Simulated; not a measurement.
# Zr2N2, revPBE: a self-consistent calculation at fixed positions

Program: an electronic-structure code (development build), plane waves with its own PAW datasets. The cell is disordered. It was generated, and needn't be a real material.

## Input

Lengths are in Å, energies in eV and positions fractional. Keys for the starting density, mixing and convergence are left out.

```yaml
crystal:
  lattice:
    - [3.470597, -0.271164, 0.193646]
    - [-0.104696, 3.457923, -1.142072]
    - [0.003314, 0.322471, 3.878012]
  atoms:
    - { symbol: Zr, position: [0.425775, 0.098692, 0.178711] }
    - { symbol: Zr, position: [0.984411, 0.625096, 0.542399] }
    - { symbol: "N", position: [0.879359, 0.7586, 0.075078] }
    - { symbol: "N", position: [0.412316, 0.519376, 0.875838] }
kpoints:
  mp_grid: { grid: [5, 5, 5], shift: [0.5, 0.0, 0.0] }
magnetization:
  spin_polarized: false
scf:
  occupations: { method: fermi_dirac }
  lower_state_search: "off"
hamiltonian:
  pseudopotentials: { kind: paw }
  xc: revpbe
basis:
  ecutwfc: 420
```

## Result

- Free energy: -9145.9969 eV per cell, -2286.4992 eV per atom (its zero depends on the PAW datasets)
- Energy extrapolated to zero smearing: -9145.9621 eV per cell
- Valence electrons: 34
- k-points at the start of the run: 63
- Spin: not polarised

Electrons near each atom are the smooth valence density's integral over a sphere (radii in Å: Zr 1.40, N 1.02). The spheres may overlap, only waves up to 11 Å⁻¹ are summed, and the values aren't ionic charges.

| Atom | Electrons |
|---|---|
| Zr 1 | 10.77 |
| Zr 2 | 10.84 |
| N 3 | 5.14 |
| N 4 | 4.93 |

Long-wave Fourier components of the smooth valence density, as its integral over the cell times exp(-iG·r), in electrons:

| h k l | d, Å | Re | Im |
|---|---|---|---|
| 0 0 1 | 3.783 | 2.27 | -3.80 |
| 0 1 0 | 3.520 | -2.76 | 5.16 |
| 1 0 0 | 3.461 | 0.32 | -1.84 |
| 0 1 -1 | 2.935 | 6.70 | 5.66 |
| 1 -1 0 | 2.618 | -1.00 | -8.59 |
| 1 0 1 | 2.582 | -6.57 | 1.74 |
| 1 0 -1 | 2.525 | -6.32 | -3.14 |
| 1 -1 1 | 2.371 | 0.36 | 2.72 |
| 1 1 0 | 2.341 | -6.78 | 6.60 |
| 0 1 1 | 2.324 | 0.70 | -7.15 |
| 1 1 -1 | 2.126 | 1.23 | -4.26 |
| 1 -1 -1 | 1.985 | 7.16 | -0.41 |
| 0 0 2 | 1.891 | 1.72 | -3.34 |
| 1 1 1 | 1.878 | 1.03 | 4.06 |

This state isn't known to be the ground state.
